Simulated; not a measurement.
# Ge2O6Sr4, PBE: a self-consistent calculation at fixed positions

Program: an electronic-structure code (development build), plane waves with its own PAW datasets. The cell is a known structure type with other elements put in, at an estimated volume. It was generated, and needn't be a real material.

## Input

Lengths are in Å, energies in eV and positions fractional. Keys for the starting density, mixing and convergence are left out.

```yaml
crystal:
  lattice:
    - [0.0, 6.560825, 0.0]
    - [5.683506, -3.280413, 0.0]
    - [0.0, 0.0, -5.242121]
  atoms:
    - { symbol: Ge, position: [0.166, 0.0, 0.437] }
    - { symbol: Ge, position: [0.834, 0.0, 0.937] }
    - { symbol: O, position: [0.416, 0.26, 0.5] }
    - { symbol: O, position: [0.584, 0.74, 0.0] }
    - { symbol: O, position: [0.156, 0.74, 0.5] }
    - { symbol: O, position: [0.844, 0.26, 0.0] }
    - { symbol: Sr, position: [0.505, 0.332, 0.0] }
    - { symbol: Sr, position: [0.495, 0.668, 0.5] }
    - { symbol: Sr, position: [0.173, 0.668, 0.0] }
    - { symbol: Sr, position: [0.827, 0.332, 0.5] }
    - { symbol: O, position: [0.077, 0.0, 0.105] }
    - { symbol: O, position: [0.923, 0.0, 0.605] }
kpoints:
  mp_grid: { grid: [3, 3, 4], shift: [0.0, 0.0, 0.5] }
magnetization:
  spin_polarized: false
scf:
  occupations: { method: gaussian, width: 0.1689 }
  lower_state_search: "off"
hamiltonian:
  pseudopotentials: { kind: paw }
  xc: pbe
basis:
  ecutwfc: 420
```

## Result

- Free energy: -26174.8040 eV per cell, -2181.2337 eV per atom (its zero depends on the PAW datasets)
- Energy extrapolated to zero smearing: -26174.7271 eV per cell
- Valence electrons: 104
- k-points at the start of the run: 8
- Spin: not polarised

Electrons near each atom are the smooth valence density's integral over a sphere (radii in Å: Ge 1.40, O 0.95, Sr 1.40). The spheres may overlap, only waves up to 11 Å⁻¹ are summed, and the values aren't ionic charges.

| Atom | Electrons |
|---|---|
| Ge 1 | 15.01 |
| Ge 2 | 15.01 |
| O 3 | 5.78 |
| O 4 | 5.78 |
| O 5 | 5.78 |
| O 6 | 5.78 |
| Sr 7 | 8.21 |
| Sr 8 | 8.21 |
| Sr 9 | 8.21 |
| Sr 10 | 8.21 |
| O 11 | 5.78 |
| O 12 | 5.78 |

Long-wave Fourier components of the smooth valence density, as its integral over the cell times exp(-iG·r), in electrons:

| h k l | d, Å | Re | Im |
|---|---|---|---|
| 0 1 0 | 5.684 | 19.0 | 0.00 |
| 1 0 0 | 5.682 | 10.4 | 0.00 |
| 1 -1 0 | 5.682 | 10.4 | 0.00 |
| 1 0 1 | 3.853 | -10.1 | 16.8 |
| 1 0 -1 | 3.853 | 10.1 | 16.8 |
| 1 -1 1 | 3.853 | -10.1 | 16.8 |
| 1 -1 -1 | 3.853 | 10.1 | 16.8 |
| 1 -2 0 | 3.281 | 32.5 | 0.00 |
| 1 1 0 | 3.281 | 32.5 | 0.00 |
| 2 -1 0 | 3.280 | -30.6 | 0.00 |
| 0 2 0 | 2.842 | 0.75 | 0.00 |
| 2 0 0 | 2.841 | 0.63 | 0.00 |
| 2 -2 0 | 2.841 | 0.63 | 0.00 |
| 1 1 1 | 2.781 | -8.57 | 12.8 |

This state isn't known to be the ground state.
